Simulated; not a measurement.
# KAg2PNi4, PBE: a self-consistent calculation at fixed positions

Program: an electronic-structure code (development build), plane waves with its own PAW datasets. The cell is disordered. It was generated, and needn't be a real material.

## Input

Lengths are in Å, energies in eV and positions fractional. Keys for the starting density, mixing and convergence are left out.

```yaml
crystal:
  lattice:
    - [6.001299, 0.205893, 0.786932]
    - [0.2736, 5.099985, -0.952708]
    - [0.938412, -0.606359, 4.9215]
  atoms:
    - { symbol: K, position: [0.178354, 0.324726, 0.674151] }
    - { symbol: Ag, position: [0.763948, 0.047792, 0.566219] }
    - { symbol: Ag, position: [0.909856, 0.951455, 0.983217] }
    - { symbol: P, position: [0.506022, 0.854839, 0.294803] }
    - { symbol: Ni, position: [0.308273, 0.034395, 0.039495] }
    - { symbol: Ni, position: [0.630538, 0.437137, 0.337281] }
    - { symbol: Ni, position: [0.689211, 0.564807, 0.813444] }
    - { symbol: Ni, position: [0.127917, 0.673854, 0.266658] }
kpoints:
  mp_grid: { grid: [3, 4, 4], shift: [0.5, 0.5, 0.0] }
magnetization:
  spin_polarized: false
scf:
  occupations: { method: fermi_dirac }
  lower_state_search: "off"
hamiltonian:
  pseudopotentials: { kind: paw }
  xc: pbe
basis:
  ecutwfc: 420
```

## Result

- Free energy: -40828.9557 eV per cell, -5103.6195 eV per atom (its zero depends on the PAW datasets)
- Energy extrapolated to zero smearing: -40828.8131 eV per cell
- Valence electrons: 124
- k-points at the start of the run: 24
- Spin: not polarised

Electrons near each atom are the smooth valence density's integral over a sphere (radii in Å: K 1.40, Ag 1.40, P 1.39, Ni 1.38). The spheres may overlap, only waves up to 11 Å⁻¹ are summed, and the values aren't ionic charges.

| Atom | Electrons |
|---|---|
| K 1 | 8.02 |
| Ag 2 | 18.21 |
| Ag 3 | 18.19 |
| P 4 | 4.62 |
| Ni 5 | 17.34 |
| Ni 6 | 17.34 |
| Ni 7 | 17.47 |
| Ni 8 | 17.23 |

Long-wave Fourier components of the smooth valence density, as its integral over the cell times exp(-iG·r), in electrons:

| h k l | d, Å | Re | Im |
|---|---|---|---|
| 1 0 0 | 5.686 | 3.24 | 19.3 |
| 0 1 0 | 4.909 | 8.39 | 7.56 |
| 0 0 1 | 4.547 | 8.81 | -7.58 |
| 1 0 1 | 4.342 | -12.1 | -14.7 |
| 1 1 0 | 4.060 | 17.3 | 3.35 |
| 0 1 -1 | 4.049 | 8.51 | 5.83 |
| 1 -1 1 | 3.593 | -2.39 | 2.34 |
| 1 -1 0 | 3.446 | 11.8 | -18.8 |
| 1 0 -1 | 3.078 | 24.3 | -14.7 |
| 1 1 -1 | 3.065 | -18.6 | -1.46 |
| 1 1 1 | 2.993 | 2.64 | -29.4 |
| 0 1 1 | 2.902 | 24.6 | 14.5 |
| 2 0 1 | 2.892 | -8.32 | 10.6 |
| 2 0 0 | 2.843 | -29.0 | -17.5 |

This state isn't known to be the ground state.
